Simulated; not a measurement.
# ErCo2Si2, PBE +U: a self-consistent calculation at fixed positions

Program: an electronic-structure code (development build), plane waves with its own PAW datasets. The cell is strained, with displaced atoms. It was generated, and needn't be a real material.

## Input

Lengths are in Å, energies in eV and positions fractional. Keys for the starting density, mixing and convergence are left out.

```yaml
crystal:
  lattice:
    - [0.111703, 3.813186, -0.101335]
    - [3.804516, 0.111703, -0.014071]
    - [1.975732, 2.089362, -4.989745]
  atoms:
    - { symbol: Er, position: [0.997758, 0.989605, 0.988655] }
    - { symbol: Co, position: [0.721572, 0.279272, 0.484557] }
    - { symbol: Co, position: [0.274036, 0.757802, 0.495532] }
    - { symbol: Si, position: [0.344179, 0.367927, 0.249272] }
    - { symbol: Si, position: [0.611006, 0.593477, 0.763382] }
kpoints:
  mp_grid: { grid: [5, 5, 4], shift: [0.5, 0.5, 0.0] }
magnetization:
  spin_polarized: true
scf:
  occupations: { method: fermi_dirac }
hamiltonian:
  pseudopotentials: { kind: paw }
  xc: pbe
  hubbard:
    projectors: all-electron-ortho-atomic
    sites:
      - { species: Co, l: d, u_eff: 4.11 }
      - { species: Er, l: f, u_eff: 5.16 }
basis:
  ecutwfc: 420
```

## Result

- Free energy: -23608.1630 eV per cell, -4721.6326 eV per atom (its zero depends on the PAW datasets)
- Energy extrapolated to zero smearing: -23608.1337 eV per cell
- Valence electrons: 64
- k-points at the start of the run: 51
- Spin: collinear
- Total spin moment of the cell: about -3.0 μB

Electrons near each atom are the smooth valence density's integral over a sphere (radii in Å: Er 1.40, Co 1.39, Si 1.40). The spheres may overlap, only waves up to 11 Å⁻¹ are summed, and the values aren't ionic charges. The spin moments are the program's own, from other spheres that don't overlap.

| Atom | Electrons | Spin moment, μB |
|---|---|---|
| Er 1 | 20.00 | -3.01 |
| Co 2 | 17.19 | -1.32 |
| Co 3 | 17.15 | 1.41 |
| Si 4 | 4.03 | 0.01 |
| Si 5 | 3.88 | 0.00 |

Long-wave Fourier components of the smooth valence density, as its integral over the cell times exp(-iG·r), in electrons:

| h k l | d, Å | Re | Im |
|---|---|---|---|
| 0 0 1 | 4.927 | -11.6 | -0.59 |
| 1 0 1 | 3.613 | 18.8 | 1.51 |
| 0 1 1 | 3.551 | 14.4 | 1.96 |
| 0 1 0 | 3.539 | 11.6 | 0.93 |
| 1 0 0 | 3.489 | 9.20 | -0.14 |
| 1 1 1 | 2.771 | -8.93 | 3.42 |
| 1 -1 0 | 2.613 | -8.26 | -3.60 |
| 1 0 2 | 2.553 | 8.05 | 1.30 |
| 0 1 2 | 2.491 | 13.0 | 2.62 |
| 0 1 -1 | 2.479 | 15.3 | -0.35 |
| 0 0 2 | 2.463 | 33.3 | 4.66 |
| 1 1 2 | 2.459 | 34.2 | 3.20 |
| 1 0 -1 | 2.425 | 15.7 | -0.70 |
| 1 1 0 | 2.373 | 33.6 | -1.30 |

This state isn't known to be the ground state. An open f shell has many self-consistent states, and a run often ends in a higher one.
